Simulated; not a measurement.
# Ti4Zr6Ga6, a composed functional: a self-consistent calculation at fixed positions

Program: an electronic-structure code (development build), plane waves with its own PAW datasets. The cell is strained, with displaced atoms. It was generated, and needn't be a real material.

## Input

Lengths are in Å, energies in eV and positions fractional. Keys for the starting density, mixing and convergence are left out.

```yaml
crystal:
  lattice:
    - [7.911773, 0.034185, -0.02565]
    - [-3.926281, 6.980714, 0.011666]
    - [-0.01784, -0.000931, 5.567142]
  atoms:
    - { symbol: Ti, position: [0.334127, 0.649206, 0.012541] }
    - { symbol: Ti, position: [0.65234, 0.33631, 0.480764] }
    - { symbol: Ti, position: [0.679271, 0.332211, 0.995317] }
    - { symbol: Ti, position: [0.349131, 0.678044, 0.489756] }
    - { symbol: Zr, position: [0.223761, 0.002815, 0.208605] }
    - { symbol: Zr, position: [0.24353, 0.244239, 0.764349] }
    - { symbol: Zr, position: [0.006493, 0.249011, 0.242605] }
    - { symbol: Zr, position: [0.763472, 0.995382, 0.738549] }
    - { symbol: Zr, position: [0.757661, 0.756789, 0.274922] }
    - { symbol: Zr, position: [0.993545, 0.763884, 0.738887] }
    - { symbol: Ga, position: [0.616742, 0.983746, 0.24315] }
    - { symbol: Ga, position: [0.592642, 0.639216, 0.767548] }
    - { symbol: Ga, position: [0.017752, 0.631069, 0.244511] }
    - { symbol: Ga, position: [0.397657, 0.994134, 0.75202] }
    - { symbol: Ga, position: [0.380451, 0.38881, 0.25581] }
    - { symbol: Ga, position: [0.007852, 0.397325, 0.771074] }
kpoints:
  mp_grid: { grid: [3, 3, 3], shift: [0.5, 0.0, 0.0] }
magnetization:
  spin_polarized: false
scf:
  occupations: { method: cold, width: 0.0164 }
  lower_state_search: "off"
hamiltonian:
  pseudopotentials: { kind: paw }
  xc:
    exchange: { pbe: { weight: 1.0, kappa: 0.632, mu: 0.1972 } }
    correlation: lda
basis:
  ecutwfc: 420
```

## Result

- Free energy: -58159.8290 eV per cell, -3634.9893 eV per atom (its zero depends on the PAW datasets)
- Energy extrapolated to zero smearing: -58159.8291 eV per cell
- Valence electrons: 198
- k-points at the start of the run: 14
- Spin: not polarised

Electrons near each atom are the smooth valence density's integral over a sphere (radii in Å: Ti 1.40, Zr 1.40, Ga 1.40). The spheres may overlap, only waves up to 11 Å⁻¹ are summed, and the values aren't ionic charges.

| Atom | Electrons |
|---|---|
| Ti 1 | 10.96 |
| Ti 2 | 10.76 |
| Ti 3 | 10.77 |
| Ti 4 | 10.88 |
| Zr 5 | 10.05 |
| Zr 6 | 10.01 |
| Zr 7 | 10.03 |
| Zr 8 | 10.06 |
| Zr 9 | 10.10 |
| Zr 10 | 9.98 |
| Ga 11 | 12.35 |
| Ga 12 | 12.44 |
| Ga 13 | 12.34 |
| Ga 14 | 12.27 |
| Ga 15 | 12.42 |
| Ga 16 | 12.31 |

Long-wave Fourier components of the smooth valence density, as its integral over the cell times exp(-iG·r), in electrons:

| h k l | d, Å | Re | Im |
|---|---|---|---|
| 0 1 0 | 6.998 | -10.2 | 4.65 |
| 1 0 0 | 6.912 | -11.9 | -2.12 |
| 1 -1 0 | 6.862 | -7.18 | 6.88 |
| 0 0 1 | 5.567 | 4.42 | -2.21 |
| 0 1 -1 | 4.357 | -0.85 | -5.79 |
| 0 1 1 | 4.356 | -1.21 | -1.26 |
| 1 0 -1 | 4.348 | 3.85 | -2.24 |
| 1 -1 -1 | 4.335 | -0.62 | 1.82 |
| 1 0 1 | 4.324 | 1.68 | -4.60 |
| 1 -1 1 | 4.312 | -3.80 | -0.42 |
| 1 1 0 | 4.034 | -7.76 | 1.75 |
| 1 -2 0 | 4.003 | -1.80 | -2.78 |
| 2 -1 0 | 3.956 | -7.52 | -6.86 |
| 0 2 0 | 3.499 | -8.03 | 3.83 |

This state isn't known to be the ground state.
